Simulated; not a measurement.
# Cd2F2Se6, a composed functional: a self-consistent calculation at fixed positions

Program: an electronic-structure code (development build), plane waves with its own PAW datasets. The cell is a known structure type with other elements put in, at an estimated volume. It was generated, and needn't be a real material.

## Input

Lengths are in Å, energies in eV and positions fractional. Keys for the starting density, mixing and convergence are left out.

```yaml
crystal:
  lattice:
    - [3.173536, 5.496723, 0.0]
    - [-3.173536, 5.496723, 0.0]
    - [-3.173536, 1.832238, 6.625133]
  atoms:
    - { symbol: Cd, position: [0.3291, 0.3418, 0.9873] }
    - { symbol: Cd, position: [0.67128, 0.65744, 0.01394] }
    - { symbol: F, position: [0.0567, 0.8866, 0.17] }
    - { symbol: F, position: [0.9424, 0.1152, 0.8271] }
    - { symbol: Se, position: [0.7651, 0.1362, 0.2603] }
    - { symbol: Se, position: [0.0987, 0.5048, 0.2603] }
    - { symbol: Se, position: [0.3965, 0.8384, 0.2603] }
    - { symbol: Se, position: [0.2303, 0.8648, 0.7413] }
    - { symbol: Se, position: [0.9049, 0.489, 0.7413] }
    - { symbol: Se, position: [0.6061, 0.1636, 0.7413] }
kpoints:
  mp_grid: { grid: [2, 2, 2], shift: [0, 0, 0] }
magnetization:
  spin_polarized: false
scf:
  occupations: { method: fermi_dirac }
hamiltonian:
  pseudopotentials: { kind: paw }
  xc:
    exchange: pbe
    correlation: pbe
    exx: [{ coeff: 0.394, omega: 0.796 }, { coeff: 0.081 }]
basis:
  ecutwfc: 420
```

## Result

The hybrid ran on the mesh above. Its free energy and density were then corrected to a 4×4×3 mesh, by adding the change that a PBE run showed between the two meshes.

- Free energy: -50952.8546 eV per cell, -5095.2855 eV per atom (its zero depends on the PAW datasets)
- Valence electrons: 150
- k-points at the start of the run: 8
- Spin: not polarised

Electrons near each atom are the smooth valence density's integral over a sphere (radii in Å: Cd 1.40, F 0.96, Se 1.40). The spheres may overlap, only waves up to 11 Å⁻¹ are summed, and the values aren't ionic charges.

| Atom | Electrons |
|---|---|
| Cd 1 | 18.71 |
| Cd 2 | 18.70 |
| F 3 | 6.70 |
| F 4 | 6.71 |
| Se 5 | 14.77 |
| Se 6 | 14.77 |
| Se 7 | 14.77 |
| Se 8 | 14.79 |
| Se 9 | 14.79 |
| Se 10 | 14.79 |

Long-wave Fourier components of the smooth valence density, as its integral over the cell times exp(-iG·r), in electrons:

| h k l | d, Å | Re | Im |
|---|---|---|---|
| 0 0 1 | 6.625 | 37.1 | -0.07 |
| 0 1 1 | 5.298 | -0.72 | 0.03 |
| 1 0 0 | 5.298 | -0.73 | 0.01 |
| 1 1 0 | 5.298 | -0.73 | -0.01 |
| 0 1 0 | 4.810 | -4.18 | -0.76 |
| 1 0 -1 | 4.810 | -4.18 | -0.77 |
| 1 1 1 | 4.810 | -4.19 | 0.77 |
| 1 1 -1 | 3.686 | -15.4 | -0.71 |
| 0 1 2 | 3.686 | -15.4 | 0.72 |
| 1 0 1 | 3.686 | -15.4 | 0.71 |
| 0 0 2 | 3.313 | -45.6 | 0.34 |
| 0 1 -1 | 3.221 | -23.3 | 0.00 |
| 1 0 -2 | 3.221 | -23.3 | -0.01 |
| 1 1 2 | 3.221 | -23.3 | 0.01 |

This state isn't known to be the ground state.
